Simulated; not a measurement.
# Tb2Tl6, PBE: a self-consistent calculation at fixed positions

Program: an electronic-structure code (development build), plane waves with its own PAW datasets. The cell is disordered. It was generated, and needn't be a real material.

## Input

Lengths are in Å, energies in eV and positions fractional. Keys for the starting density, mixing and convergence are left out.

```yaml
crystal:
  lattice:
    - [6.958846, 0.601169, 0.022568]
    - [0.174988, 5.014058, -0.848167]
    - [-0.145171, -0.038775, 6.107969]
  atoms:
    - { symbol: Tb, position: [0.481276, 0.93496, 0.201958] }
    - { symbol: Tb, position: [0.166297, 0.041183, 0.768417] }
    - { symbol: Tl, position: [0.383711, 0.474955, 0.610905] }
    - { symbol: Tl, position: [0.830628, 0.245691, 0.126078] }
    - { symbol: Tl, position: [0.875947, 0.736949, 0.41545] }
    - { symbol: Tl, position: [0.873956, 0.698001, 0.93263] }
    - { symbol: Tl, position: [0.776712, 0.287057, 0.589489] }
    - { symbol: Tl, position: [0.214291, 0.477281, 0.185919] }
kpoints:
  mp_grid: { grid: [3, 4, 3], shift: [0.0, 0.5, 0.5] }
magnetization:
  spin_polarized: false
scf:
  occupations: { method: fermi_dirac }
  lower_state_search: "off"
hamiltonian:
  pseudopotentials: { kind: paw }
  xc: pbe
basis:
  ecutwfc: 420
```

## Result

- Free energy: -88539.6199 eV per cell, -11067.4525 eV per atom (its zero depends on the PAW datasets)
- Energy extrapolated to zero smearing: -88538.7478 eV per cell
- Valence electrons: 116
- k-points at the start of the run: 18
- Spin: not polarised

Electrons near each atom are the smooth valence density's integral over a sphere (radii in Å: Tb 1.40, Tl 1.40). The spheres may overlap, only waves up to 11 Å⁻¹ are summed, and the values aren't ionic charges.

| Atom | Electrons |
|---|---|
| Tb 1 | 16.87 |
| Tb 2 | 16.92 |
| Tl 3 | 11.43 |
| Tl 4 | 11.54 |
| Tl 5 | 11.54 |
| Tl 6 | 11.53 |
| Tl 7 | 11.53 |
| Tl 8 | 11.50 |

Long-wave Fourier components of the smooth valence density, as the integral over the cell of the density times exp(-iG·r), in electrons:

| h k l | d, Å | Re | Im |
|---|---|---|---|
| 1 0 0 | 6.936 | 9.20 | 1.85 |
| 0 0 1 | 6.017 | 1.65 | -5.36 |
| 0 1 0 | 4.977 | 2.87 | -1.16 |
| 1 0 -1 | 4.546 | -3.04 | -14.2 |
| 1 0 1 | 4.544 | 13.1 | 9.26 |
| 1 1 0 | 4.287 | -4.67 | -2.96 |
| 0 1 -1 | 4.208 | 0.77 | 1.39 |
| 1 -1 0 | 3.837 | -3.40 | -2.88 |
| 1 1 -1 | 3.767 | -20.9 | -26.7 |
| 0 1 1 | 3.546 | 15.2 | 4.06 |
| 2 0 0 | 3.468 | -12.0 | 21.4 |
| 1 -1 1 | 3.449 | 12.8 | 27.0 |
| 1 1 1 | 3.269 | -1.03 | 12.0 |
| 1 -1 -1 | 3.056 | -24.5 | -21.3 |

This state isn't known to be the ground state. Spin polarisation was switched off, and a magnetic state may lie much lower.
